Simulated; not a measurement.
# MgLi, a composed functional: a self-consistent calculation at fixed positions

Program: an electronic-structure code (development build), plane waves with its own PAW datasets. The system is an isolated atom, molecule or cluster in a periodic box.

## Input

Lengths are in Å, energies in eV and positions fractional. Keys for the starting density, mixing and convergence are left out.

```yaml
crystal:
  lattice:
    - [10.183559, 0.0, 0.0]
    - [0.0, 10.183559, 0.0]
    - [0.0, 0.0, 10.183559]
  atoms:
    - { symbol: Mg, position: [0.5, 0.5, 0.375398652], spin: 0.5 }
    - { symbol: Li, position: [0.5, 0.5, 0.624601348], spin: 0.5 }
kpoints:
  mp_grid: { grid: [1, 1, 1], shift: [0, 0, 0] }
magnetization:
  spin_polarized: true
scf:
  occupations: { method: fermi_dirac, width: 0.0568 }
hamiltonian:
  pseudopotentials: { kind: paw }
  xc:
    exchange: hjs_pbesol
    correlation: pbesol
    exx: { coeff: 0.26, omega: 0.234 }
basis:
  ecutwfc: 420
```

## Result

- Free energy: -2116.3647 eV per cell, -1058.1824 eV per atom (its zero depends on the PAW datasets)
- Energy extrapolated to zero smearing: -2116.3647 eV per cell
- Valence electrons: 13
- k-points at the start of the run: 1
- Spin: collinear
- Total spin moment of the cell: about 1.0 μB

Electrons near each atom are the smooth valence density's integral over a sphere (radii in Å: Mg 1.40, Li 1.40). The spheres may overlap, only waves up to 11 Å⁻¹ are summed, and the values aren't ionic charges. The spin moments are the program's own, from other spheres that don't overlap.

| Atom | Electrons | Spin moment, μB |
|---|---|---|
| Mg 1 | 8.75 | 0.06 |
| Li 2 | 2.37 | 0.09 |

Long-wave Fourier components of the smooth valence density, as its integral over the cell times exp(-iG·r), in electrons:

| h k l | d, Å | Re | Im |
|---|---|---|---|
| 0 0 1 | 10.184 | -8.72 | -4.84 |
| 0 1 0 | 10.184 | -12.3 | 0.00 |
| 1 0 0 | 10.184 | -12.3 | 0.00 |
| 0 1 1 | 7.201 | 8.32 | 4.71 |
| 0 1 -1 | 7.201 | 8.32 | -4.71 |
| 1 0 1 | 7.201 | 8.32 | 4.71 |
| 1 0 -1 | 7.201 | 8.32 | -4.71 |
| 1 1 0 | 7.201 | 11.7 | 0.00 |
| 1 -1 0 | 7.201 | 11.7 | 0.00 |
| 1 1 1 | 5.880 | -7.99 | -4.58 |
| 1 1 -1 | 5.880 | -7.99 | 4.58 |
| 1 -1 1 | 5.880 | -7.99 | -4.58 |
| 1 -1 -1 | 5.880 | -7.99 | 4.58 |
| 0 0 2 | 5.092 | 0.21 | 6.08 |

This state isn't known to be the ground state.
